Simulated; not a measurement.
# K2F2Zn2Sb2, r2SCAN: a self-consistent calculation at fixed positions

Program: an electronic-structure code (development build), plane waves with its own PAW datasets. The cell is a known structure type with other elements put in, then strained and with its atoms displaced. It was generated, and needn't be a real material.

## Input

Lengths are in Å, energies in eV and positions fractional. Keys for the starting density, mixing and convergence are left out.

```yaml
crystal:
  lattice:
    - [4.572267, -0.036558, -0.037797]
    - [-0.036558, 4.575214, -0.057995]
    - [-0.083277, -0.127779, 10.078781]
  atoms:
    - { symbol: K, position: [0.781989, 0.728759, 0.330113] }
    - { symbol: K, position: [0.244497, 0.290404, 0.638532] }
    - { symbol: F, position: [0.248773, 0.765392, 0.505632] }
    - { symbol: F, position: [0.768618, 0.261045, 0.494041] }
    - { symbol: Zn, position: [0.292471, 0.720694, 0.000235] }
    - { symbol: Zn, position: [0.762693, 0.229276, 0.008187] }
    - { symbol: Sb, position: [0.249017, 0.246562, 0.14375] }
    - { symbol: Sb, position: [0.720349, 0.792026, 0.811886] }
kpoints:
  mp_grid: { grid: [4, 4, 2], shift: [0.0, 0.0, 0.5] }
magnetization:
  spin_polarized: false
scf:
  occupations: { method: fermi_dirac }
  lower_state_search: "off"
hamiltonian:
  pseudopotentials: { kind: paw }
  xc: r2scan
basis:
  ecutwfc: 500
```

## Result

- Free energy: -24356.4681 eV per cell, -3044.5585 eV per atom (its zero depends on the PAW datasets)
- Energy extrapolated to zero smearing: -24356.4036 eV per cell
- Valence electrons: 86
- k-points at the start of the run: 16
- Spin: not polarised

Electrons near each atom are the smooth valence density's integral over a sphere (radii in Å: K 1.40, F 0.96, Zn 1.40, Sb 1.40). The spheres may overlap, only waves up to 11 Å⁻¹ are summed, and the values aren't ionic charges.

| Atom | Electrons |
|---|---|
| K 1 | 7.81 |
| K 2 | 7.85 |
| F 3 | 6.65 |
| F 4 | 6.65 |
| Zn 5 | 11.09 |
| Zn 6 | 11.12 |
| Sb 7 | 13.15 |
| Sb 8 | 12.91 |

Long-wave Fourier components of the smooth valence density, as its integral over the cell times exp(-iG·r), in electrons:

| h k l | d, Å | Re | Im |
|---|---|---|---|
| 0 0 1 | 10.075 | 13.6 | 0.43 |
| 0 0 2 | 5.038 | 17.8 | -5.32 |
| 0 1 0 | 4.574 | 0.34 | -0.45 |
| 1 0 0 | 4.571 | -1.54 | -0.15 |
| 0 1 -1 | 4.205 | 11.3 | -3.91 |
| 1 0 -1 | 4.189 | 3.32 | 1.65 |
| 1 0 1 | 4.137 | -11.4 | -4.24 |
| 0 1 1 | 4.125 | -7.18 | 0.02 |
| 0 1 -2 | 3.430 | 24.8 | -8.72 |
| 1 0 -2 | 3.414 | 26.1 | -5.67 |
| 0 0 3 | 3.358 | -1.46 | -6.14 |
| 1 0 2 | 3.357 | -26.5 | -6.87 |
| 0 1 2 | 3.344 | -27.3 | -4.24 |
| 1 -1 0 | 3.260 | 0.17 | 9.09 |

This state isn't known to be the ground state.
